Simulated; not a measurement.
# Sb2Ca6, a composed functional: a self-consistent calculation at fixed positions

Program: an electronic-structure code (development build), plane waves with its own PAW datasets. The cell is a known structure type with other elements put in, at an estimated volume. It was generated, and needn't be a real material.

## Input

Lengths are in Å, energies in eV and positions fractional. Keys for the starting density, mixing and convergence are left out.

```yaml
crystal:
  lattice:
    - [5.616992, 0.0, 0.0]
    - [-2.808496, 4.864462, 0.0]
    - [0.0, 0.0, 9.960589]
  atoms:
    - { symbol: Sb, position: [0.3333, 0.6667, 0.25] }
    - { symbol: Sb, position: [0.6666, 0.3333, 0.75] }
    - { symbol: Ca, position: [0.0, 0.0, 0.25] }
    - { symbol: Ca, position: [0.0, 0.0, 0.75] }
    - { symbol: Ca, position: [0.3333, 0.6667, 0.583] }
    - { symbol: Ca, position: [0.6666, 0.3333, 0.083] }
    - { symbol: Ca, position: [0.3333, 0.6667, 0.917] }
    - { symbol: Ca, position: [0.6667, 0.3334, 0.417] }
kpoints:
  mp_grid: { grid: [2, 2, 1], shift: [0, 0, 0] }
magnetization:
  spin_polarized: false
scf:
  occupations: { method: methfessel_paxton, width: 0.1528 }
hamiltonian:
  pseudopotentials: { kind: paw }
  xc:
    exchange: pbe
    correlation: pbe
    exx: { coeff: 0.138, omega: 0.247 }
basis:
  ecutwfc: 420
```

## Result

The hybrid ran on the mesh above. Its free energy and density were then corrected to a 4×4×2 mesh, by adding the change that a PBE run showed between the two meshes.

- Free energy: -23880.7270 eV per cell, -2985.0909 eV per atom (its zero depends on the PAW datasets)
- Valence electrons: 90
- k-points at the start of the run: 4
- Spin: not polarised

Electrons near each atom are the smooth valence density's integral over a sphere (radii in Å: Sb 1.40, Ca 1.40). The spheres may overlap, only waves up to 11 Å⁻¹ are summed, and the values aren't ionic charges.

| Atom | Electrons |
|---|---|
| Sb 1 | 13.11 |
| Sb 2 | 13.11 |
| Ca 3 | 8.39 |
| Ca 4 | 8.39 |
| Ca 5 | 8.39 |
| Ca 6 | 8.39 |
| Ca 7 | 8.39 |
| Ca 8 | 8.39 |

Long-wave Fourier components of the smooth valence density, as its integral over the cell times exp(-iG·r), in electrons:

| h k l | d, Å | Re | Im |
|---|---|---|---|
| 0 0 2 | 4.980 | -24.0 | 0.00 |
| 0 1 0 | 4.864 | -11.8 | 0.00 |
| 1 0 0 | 4.864 | -11.8 | -0.01 |
| 1 -1 0 | 4.864 | -11.8 | -0.01 |
| 0 1 1 | 4.371 | 7.54 | 0.00 |
| 0 1 -1 | 4.371 | -7.52 | 0.00 |
| 1 0 1 | 4.371 | -7.53 | -0.01 |
| 1 0 -1 | 4.371 | 7.53 | 0.00 |
| 1 -1 1 | 4.371 | 7.53 | 0.00 |
| 1 -1 -1 | 4.371 | -7.53 | 0.00 |
| 0 1 2 | 3.480 | -8.49 | 0.00 |
| 0 1 -2 | 3.480 | -8.49 | 0.00 |
| 1 0 2 | 3.480 | -8.48 | 0.01 |
| 1 0 -2 | 3.480 | -8.49 | 0.00 |

This state isn't known to be the ground state.
